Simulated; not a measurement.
# Sn2Se8Cu4Hg2, PBE: a self-consistent calculation at fixed positions

Program: an electronic-structure code (development build), plane waves with its own PAW datasets. The cell is strained, with displaced atoms. It was generated, and needn't be a real material.

## Input

Lengths are in Å, energies in eV and positions fractional. Keys for the starting density, mixing and convergence are left out.

```yaml
crystal:
  lattice:
    - [-2.859867, 2.901298, 5.632364]
    - [5.772205, -0.033296, 0.043784]
    - [2.793275, 8.540366, -5.582877]
  atoms:
    - { symbol: Sn, position: [0.245751, 0.480804, 0.244247] }
    - { symbol: Sn, position: [0.759058, 0.519275, 0.753854] }
    - { symbol: Se, position: [0.329479, 0.389458, 0.071522] }
    - { symbol: Se, position: [0.866759, 0.385368, 0.576856] }
    - { symbol: Se, position: [0.135449, 0.124416, 0.447239] }
    - { symbol: Se, position: [0.654694, 0.094086, 0.95472] }
    - { symbol: Se, position: [0.078814, 0.894417, 0.794544] }
    - { symbol: Se, position: [0.589535, 0.873879, 0.297993] }
    - { symbol: Se, position: [0.398444, 0.569722, 0.708517] }
    - { symbol: Se, position: [0.877788, 0.593881, 0.189716] }
    - { symbol: Cu, position: [0.138347, 0.255561, 0.626293] }
    - { symbol: Cu, position: [0.645404, 0.237293, 0.133529] }
    - { symbol: Cu, position: [0.387114, 0.767227, 0.891259] }
    - { symbol: Cu, position: [0.875959, 0.715097, 0.362885] }
    - { symbol: Hg, position: [0.991565, 0.997433, 0.003219] }
    - { symbol: Hg, position: [0.5217, 0.03268, 0.523494] }
kpoints:
  mp_grid: { grid: [3, 4, 2], shift: [0.5, 0.0, 0.0] }
magnetization:
  spin_polarized: false
scf:
  occupations: { method: fermi_dirac }
  lower_state_search: "off"
hamiltonian:
  pseudopotentials: { kind: paw }
  xc: pbe
basis:
  ecutwfc: 420
```

## Result

- Free energy: -109930.0763 eV per cell, -6870.6298 eV per atom (its zero depends on the PAW datasets)
- Energy extrapolated to zero smearing: -109930.0581 eV per cell
- Valence electrons: 272
- k-points at the start of the run: 14
- Spin: not polarised

Electrons near each atom are the smooth valence density's integral over a sphere (radii in Å: Sn 1.40, Se 1.40, Cu 1.40, Hg 1.40). The spheres may overlap, only waves up to 11 Å⁻¹ are summed, and the values aren't ionic charges.

| Atom | Electrons |
|---|---|
| Sn 1 | 12.41 |
| Sn 2 | 12.31 |
| Se 3 | 15.30 |
| Se 4 | 15.25 |
| Se 5 | 15.17 |
| Se 6 | 15.28 |
| Se 7 | 15.22 |
| Se 8 | 15.08 |
| Se 9 | 15.18 |
| Se 10 | 15.39 |
| Cu 11 | 19.21 |
| Cu 12 | 18.96 |
| Cu 13 | 18.74 |
| Cu 14 | 18.78 |
| Hg 15 | 18.69 |
| Hg 16 | 18.54 |

Long-wave Fourier components of the smooth valence density, as its integral over the cell times exp(-iG·r), in electrons:

| h k l | d, Å | Re | Im |
|---|---|---|---|
| 0 0 1 | 10.168 | 4.53 | -0.11 |
| 1 0 0 | 6.310 | 4.28 | 6.13 |
| 1 0 -1 | 5.641 | -43.2 | 2.08 |
| 0 1 0 | 5.170 | 6.75 | -7.05 |
| 1 0 1 | 5.120 | 10.1 | 3.35 |
| 1 -1 -1 | 5.107 | 6.36 | 3.32 |
| 0 0 2 | 5.084 | 3.08 | -13.6 |
| 1 -1 0 | 5.035 | 2.93 | 5.93 |
| 0 1 1 | 5.020 | 6.87 | 13.3 |
| 0 1 -1 | 4.284 | 3.95 | 4.67 |
| 1 -1 -2 | 4.203 | -10.9 | 4.31 |
| 1 0 -2 | 4.186 | -0.02 | -3.13 |
| 1 -1 1 | 4.087 | -14.0 | 1.47 |
| 0 1 2 | 4.039 | -14.4 | -3.68 |

This state isn't known to be the ground state.
